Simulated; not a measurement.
# TbRhIn5, PBE +U: a self-consistent calculation at fixed positions

Program: an electronic-structure code (development build), plane waves with its own PAW datasets. The cell is strained, with displaced atoms. It was generated, and needn't be a real material.

## Input

Lengths are in Å, energies in eV and positions fractional. Keys for the starting density, mixing and convergence are left out.

```yaml
crystal:
  lattice:
    - [4.685008, 0.006229, -0.003024]
    - [0.006229, 4.591203, -0.153347]
    - [-0.00489, -0.247922, 7.624568]
  atoms:
    - { symbol: Tb, position: [0.013138, 0.971593, 0.990286], spin: 6.0 }
    - { symbol: Rh, position: [0.96405, 0.0141, 0.516627], spin: 1.0 }
    - { symbol: In, position: [0.49034, 0.475513, 0.018949] }
    - { symbol: In, position: [0.005169, 0.481907, 0.299868] }
    - { symbol: In, position: [0.475484, 0.061004, 0.310992] }
    - { symbol: In, position: [0.978055, 0.50229, 0.674028] }
    - { symbol: In, position: [0.486312, 0.026418, 0.719154] }
kpoints:
  mp_grid: { grid: [4, 4, 3], shift: [0.0, 0.5, 0.5] }
magnetization:
  spin_polarized: true
scf:
  occupations: { method: fermi_dirac }
hamiltonian:
  pseudopotentials: { kind: paw }
  xc: pbe
  hubbard:
    projectors: all-electron-ortho-atomic
    sites: [{ species: Tb, l: f, u_eff: 3.51 }]
basis:
  ecutwfc: 420
```

## Result

- Free energy: -44337.8164 eV per cell, -6333.9738 eV per atom (its zero depends on the PAW datasets)
- Energy extrapolated to zero smearing: -44337.7743 eV per cell
- Valence electrons: 101
- k-points at the start of the run: 24
- Spin: collinear
- Total spin moment of the cell: about 6.1 μB

Electrons near each atom are the smooth valence density's integral over a sphere (radii in Å: Tb 1.40, Rh 1.40, In 1.40). The spheres may overlap, only waves up to 11 Å⁻¹ are summed, and the values aren't ionic charges. The spin moments are the program's own, from other spheres that don't overlap.

| Atom | Electrons | Spin moment, μB |
|---|---|---|
| Tb 1 | 16.73 | 6.05 |
| Rh 2 | 16.36 | -0.02 |
| In 3 | 11.51 | -0.01 |
| In 4 | 11.54 | -0.01 |
| In 5 | 11.49 | -0.01 |
| In 6 | 11.63 | -0.01 |
| In 7 | 11.53 | -0.01 |

Eigenvalues of the Hubbard occupation matrices (spin up; spin down):

- Tb 1 4f: 1.00 1.00 1.00 1.00 1.00 1.00 1.00; 0.01 0.01 0.01 0.01 0.01 0.03 0.99

Long-wave Fourier components of the smooth valence density, as the integral over the cell of the density times exp(-iG·r), in electrons:

| h k l | d, Å | Re | Im |
|---|---|---|---|
| 0 0 1 | 7.612 | -2.49 | 1.21 |
| 1 0 0 | 4.685 | 18.5 | -0.07 |
| 0 1 0 | 4.584 | 17.7 | -6.50 |
| 0 1 -1 | 4.046 | -3.38 | -0.80 |
| 1 0 -1 | 3.992 | -7.78 | -6.51 |
| 1 0 1 | 3.988 | -12.3 | -2.40 |
| 0 1 1 | 3.817 | -9.21 | 8.66 |
| 0 0 2 | 3.806 | 7.19 | -2.33 |
| 1 1 0 | 3.281 | -0.75 | 5.27 |
| 1 -1 0 | 3.272 | -0.16 | -6.58 |
| 1 1 -1 | 3.067 | 17.1 | 0.21 |
| 1 -1 1 | 3.058 | 18.2 | -4.92 |
| 0 1 -2 | 3.028 | 11.6 | -0.96 |
| 1 1 1 | 2.962 | 19.0 | 1.94 |

This state isn't known to be the ground state. An open f shell has many self-consistent states, and a run often ends in a higher one.
